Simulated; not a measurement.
# Sc2O2Cl2, PBE: a self-consistent calculation at fixed positions

Program: an electronic-structure code (development build), plane waves with its own PAW datasets. The cell is a known structure type with other elements put in, at an estimated volume. It was generated, and needn't be a real material.

## Input

Lengths are in Å, energies in eV and positions fractional. Keys for the starting density, mixing and convergence are left out.

```yaml
crystal:
  lattice:
    - [3.596413, 0.0, 0.0]
    - [0.0, 3.596413, 0.0]
    - [0.0, 0.0, 7.345884]
  atoms:
    - { symbol: Sc, position: [0.0, 0.5, 0.145] }
    - { symbol: Sc, position: [0.5, 0.0, 0.855] }
    - { symbol: O, position: [0.0, 0.0, 0.0] }
    - { symbol: O, position: [0.5, 0.5, 0.0] }
    - { symbol: Cl, position: [0.0, 0.5, 0.66] }
    - { symbol: Cl, position: [0.5, 0.0, 0.34] }
kpoints:
  mp_grid: { grid: [5, 5, 3], shift: [0.5, 0.5, 0.0] }
magnetization:
  spin_polarized: false
scf:
  occupations: { method: fermi_dirac }
  lower_state_search: "off"
hamiltonian:
  pseudopotentials: { kind: paw }
  xc: pbe
basis:
  ecutwfc: 420
```

## Result

- Free energy: -7577.5517 eV per cell, -1262.9253 eV per atom (its zero depends on the PAW datasets)
- Energy extrapolated to zero smearing: -7577.5517 eV per cell
- Valence electrons: 48
- k-points at the start of the run: 12
- Spin: not polarised

Electrons near each atom are the smooth valence density's integral over a sphere (radii in Å: Sc 1.40, O 0.95, Cl 1.28). The spheres may overlap, only waves up to 11 Å⁻¹ are summed, and the values aren't ionic charges.

| Atom | Electrons |
|---|---|
| Sc 1 | 9.80 |
| Sc 2 | 9.80 |
| O 3 | 5.78 |
| O 4 | 5.78 |
| Cl 5 | 6.23 |
| Cl 6 | 6.23 |

Long-wave Fourier components of the smooth valence density, as its integral over the cell times exp(-iG·r), in electrons:

| h k l | d, Å | Re | Im |
|---|---|---|---|
| 0 0 1 | 7.346 | 16.7 | 0.00 |
| 0 0 2 | 3.673 | 2.85 | 0.00 |
| 0 1 1 | 3.230 | 0.00 | 3.79 |
| 0 1 -1 | 3.230 | 0.00 | -3.79 |
| 1 0 1 | 3.230 | 0.00 | -3.79 |
| 1 0 -1 | 3.230 | 0.00 | 3.79 |
| 0 1 2 | 2.570 | 0.00 | 15.6 |
| 0 1 -2 | 2.570 | 0.00 | -15.6 |
| 1 0 2 | 2.570 | 0.00 | -15.6 |
| 1 0 -2 | 2.570 | 0.00 | 15.6 |
| 1 1 0 | 2.543 | -8.00 | 0.00 |
| 1 -1 0 | 2.543 | -8.00 | 0.00 |
| 0 0 3 | 2.449 | 2.90 | 0.00 |
| 1 1 1 | 2.403 | 3.85 | 0.00 |

This state isn't known to be the ground state.
